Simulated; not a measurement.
# Mg2Ti4O8, a composed functional: a self-consistent calculation at fixed positions

Program: an electronic-structure code (development build), plane waves with its own PAW datasets. The cell is a known structure type with other elements put in, at an estimated volume. It was generated, and needn't be a real material.

## Input

Lengths are in Å, energies in eV and positions fractional. Keys for the starting density, mixing and convergence are left out.

```yaml
crystal:
  lattice:
    - [0.0, 4.25451773, 4.25451773]
    - [4.25451773, 0.0, 4.25451773]
    - [4.25451773, 4.25451773, 0.0]
  atoms:
    - { symbol: Mg, position: [0.125, 0.125, 0.125] }
    - { symbol: Mg, position: [0.875, 0.875, 0.875] }
    - { symbol: Ti, position: [0.5, 0.5, 0.5] }
    - { symbol: Ti, position: [0.0, 0.5, 0.5] }
    - { symbol: Ti, position: [0.5, 0.5, 0.0] }
    - { symbol: Ti, position: [0.5, 0.0, 0.5] }
    - { symbol: O, position: [0.2617, 0.2617, 0.2617] }
    - { symbol: O, position: [0.2851, 0.7383, 0.7383] }
    - { symbol: O, position: [0.2617, 0.2617, 0.7149] }
    - { symbol: O, position: [0.7383, 0.2851, 0.7383] }
    - { symbol: O, position: [0.7149, 0.2617, 0.2617] }
    - { symbol: O, position: [0.7383, 0.7383, 0.7383] }
    - { symbol: O, position: [0.2617, 0.7149, 0.2617] }
    - { symbol: O, position: [0.7383, 0.7383, 0.2851] }
kpoints:
  mp_grid: { grid: [4, 4, 4], shift: [0.0, 0.0, 0.0] }
magnetization:
  spin_polarized: false
scf:
  occupations: { method: fermi_dirac }
  lower_state_search: "off"
hamiltonian:
  pseudopotentials: { kind: paw }
  xc: { exchange: r2scan, correlation: pbe }
basis:
  ecutwfc: 500
```

## Result

- Free energy: -18441.0888 eV per cell, -1317.2206 eV per atom (its zero depends on the PAW datasets)
- Energy extrapolated to zero smearing: -18440.9520 eV per cell
- Valence electrons: 116
- k-points at the start of the run: 8
- Spin: not polarised

Electrons near each atom are the smooth valence density's integral over a sphere (radii in Å: Mg 1.40, Ti 1.40, O 0.95). The spheres may overlap, only waves up to 11 Å⁻¹ are summed, and the values aren't ionic charges.

| Atom | Electrons |
|---|---|
| Mg 1 | 9.52 |
| Mg 2 | 9.52 |
| Ti 3 | 11.63 |
| Ti 4 | 11.63 |
| Ti 5 | 11.63 |
| Ti 6 | 11.63 |
| O 7 | 5.83 |
| O 8 | 5.83 |
| O 9 | 5.83 |
| O 10 | 5.83 |
| O 11 | 5.83 |
| O 12 | 5.83 |
| O 13 | 5.83 |
| O 14 | 5.83 |

Long-wave Fourier components of the smooth valence density, as its integral over the cell times exp(-iG·r), in electrons:

| h k l | d, Å | Re | Im |
|---|---|---|---|
| 0 0 1 | 4.913 | -12.1 | 0.00 |
| 0 1 0 | 4.913 | -12.1 | 0.00 |
| 1 0 0 | 4.913 | -12.1 | 0.00 |
| 1 1 1 | 4.913 | 12.1 | 0.00 |
| 0 1 -1 | 3.008 | 14.8 | 0.00 |
| 1 0 -1 | 3.008 | 14.8 | 0.00 |
| 1 1 2 | 3.008 | -14.8 | 0.00 |
| 1 2 1 | 3.008 | -14.8 | 0.00 |
| 1 -1 0 | 3.008 | 14.8 | 0.00 |
| 2 1 1 | 3.008 | -14.8 | 0.00 |
| 1 1 -1 | 2.566 | 20.9 | 0.00 |
| 1 2 0 | 2.566 | -20.9 | 0.00 |
| 2 1 0 | 2.566 | -20.9 | 0.00 |
| 2 2 1 | 2.566 | -20.9 | 0.00 |

This state isn't known to be the ground state.
